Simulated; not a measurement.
# Mg2TlLi, PBE: a self-consistent calculation at fixed positions

Program: an electronic-structure code (development build), plane waves with its own PAW datasets. The cell is strained, with displaced atoms. It was generated, and needn't be a real material.

## Input

Lengths are in Å, energies in eV and positions fractional. Keys for the starting density, mixing and convergence are left out.

```yaml
crystal:
  lattice:
    - [0.025945, 3.364251, 3.374724]
    - [3.396548, 0.019521, 3.381148]
    - [3.411582, 3.385709, 0.004487]
  atoms:
    - { symbol: Mg, position: [0.244915, 0.158661, 0.317989] }
    - { symbol: Mg, position: [0.779617, 0.717156, 0.674853] }
    - { symbol: Tl, position: [0.107913, 0.955249, 0.885213] }
    - { symbol: Li, position: [0.484873, 0.369138, 0.606274] }
kpoints:
  mp_grid: { grid: [5, 5, 5], shift: [0.5, 0.5, 0.5] }
magnetization:
  spin_polarized: false
scf:
  occupations: { method: fermi_dirac }
  lower_state_search: "off"
hamiltonian:
  pseudopotentials: { kind: paw }
  xc: pbe
basis:
  ecutwfc: 420
```

## Result

- Free energy: -15495.1159 eV per cell, -3873.7790 eV per atom (its zero depends on the PAW datasets)
- Energy extrapolated to zero smearing: -15495.1038 eV per cell
- Valence electrons: 36
- k-points at the start of the run: 63
- Spin: not polarised

Electrons near each atom are the smooth valence density's integral over a sphere (radii in Å: Mg 1.40, Tl 1.40, Li 1.40). The spheres may overlap, only waves up to 11 Å⁻¹ are summed, and the values aren't ionic charges.

| Atom | Electrons |
|---|---|
| Mg 1 | 9.29 |
| Mg 2 | 9.05 |
| Tl 3 | 11.64 |
| Li 4 | 2.81 |

Long-wave Fourier components of the smooth valence density, as its integral over the cell times exp(-iG·r), in electrons:

| h k l | d, Å | Re | Im |
|---|---|---|---|
| 1 1 1 | 3.919 | 8.64 | 3.10 |
| 0 0 1 | 3.912 | -1.97 | 7.05 |
| 0 1 0 | 3.889 | 9.68 | 1.97 |
| 1 0 0 | 3.879 | 6.42 | -5.84 |
| 0 1 1 | 3.391 | -7.03 | 1.16 |
| 1 1 0 | 3.376 | -5.19 | -5.84 |
| 1 0 1 | 3.365 | -4.56 | 0.04 |
| 1 1 2 | 2.403 | 13.7 | 7.40 |
| 1 2 1 | 2.396 | 14.4 | 12.7 |
| 1 0 -1 | 2.389 | 12.6 | -4.86 |
| 0 1 -1 | 2.384 | 14.1 | 3.09 |
| 2 1 1 | 2.382 | 18.4 | 2.04 |
| 1 -1 0 | 2.374 | 15.3 | -10.8 |
| 1 2 2 | 2.051 | -4.03 | -0.08 |

This state isn't known to be the ground state.
